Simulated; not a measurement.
# Pd2H6Eu2, PBE: a self-consistent calculation at fixed positions

Program: an electronic-structure code (development build), plane waves with its own PAW datasets. The cell is strained, with displaced atoms. It was generated, and needn't be a real material.

## Input

Lengths are in Å, energies in eV and positions fractional. Keys for the starting density, mixing and convergence are left out.

```yaml
crystal:
  lattice:
    - [3.675983, 0.051354, -3.82045]
    - [-0.014836, 3.718994, -0.066189]
    - [3.783761, -0.081025, 3.928227]
  atoms:
    - { symbol: Pd, position: [0.039779, 0.004803, 0.03016] }
    - { symbol: Pd, position: [0.462116, 0.042817, 0.483939] }
    - { symbol: H, position: [0.254849, 0.997495, 0.236681] }
    - { symbol: H, position: [0.75946, 0.969355, 0.735285] }
    - { symbol: H, position: [0.988401, 0.545938, 0.008101] }
    - { symbol: H, position: [0.563381, 0.510703, 0.484696] }
    - { symbol: H, position: [0.269736, 0.970238, 0.693067] }
    - { symbol: H, position: [0.762137, 0.989644, 0.281282] }
    - { symbol: Eu, position: [0.039657, 0.489477, 0.533763] }
    - { symbol: Eu, position: [0.496439, 0.523408, 0.974214] }
kpoints:
  mp_grid: { grid: [4, 5, 4], shift: [0.0, 0.5, 0.5] }
magnetization:
  spin_polarized: false
scf:
  occupations: { method: fermi_dirac }
  lower_state_search: "off"
hamiltonian:
  pseudopotentials: { kind: paw }
  xc: pbe
basis:
  ecutwfc: 420
```

## Result

- Free energy: -31564.4417 eV per cell, -3156.4442 eV per atom (its zero depends on the PAW datasets)
- Energy extrapolated to zero smearing: -31563.6250 eV per cell
- Valence electrons: 76
- k-points at the start of the run: 40
- Spin: not polarised

Electrons near each atom are the smooth valence density's integral over a sphere (radii in Å: Pd 1.40, H 0.66, Eu 1.40). The spheres may overlap, only waves up to 11 Å⁻¹ are summed, and the values aren't ionic charges.

| Atom | Electrons |
|---|---|
| Pd 1 | 17.58 |
| Pd 2 | 17.70 |
| H 3 | 0.78 |
| H 4 | 0.60 |
| H 5 | 0.66 |
| H 6 | 0.63 |
| H 7 | 0.74 |
| H 8 | 0.60 |
| Eu 9 | 14.81 |
| Eu 10 | 14.76 |

Long-wave Fourier components of the smooth valence density, as its integral over the cell times exp(-iG·r), in electrons:

| h k l | d, Å | Re | Im |
|---|---|---|---|
| 0 0 1 | 5.448 | -0.57 | 0.48 |
| 1 0 0 | 5.297 | -0.38 | -10.8 |
| 1 0 -1 | 3.871 | 5.64 | 2.90 |
| 1 0 1 | 3.729 | 4.97 | 1.41 |
| 0 1 0 | 3.717 | 5.37 | -2.43 |
| 0 1 -1 | 3.114 | 0.62 | 12.1 |
| 1 1 0 | 3.070 | -0.46 | -2.51 |
| 0 1 1 | 3.029 | -0.75 | -1.99 |
| 1 -1 0 | 3.017 | 1.62 | -4.09 |
| 1 1 -1 | 2.729 | 37.5 | -4.14 |
| 0 0 2 | 2.724 | 35.8 | -3.02 |
| 2 0 0 | 2.649 | 33.0 | -3.89 |
| 1 -1 1 | 2.642 | 32.3 | 0.14 |
| 1 -1 -1 | 2.636 | 35.8 | 3.08 |

This state isn't known to be the ground state.
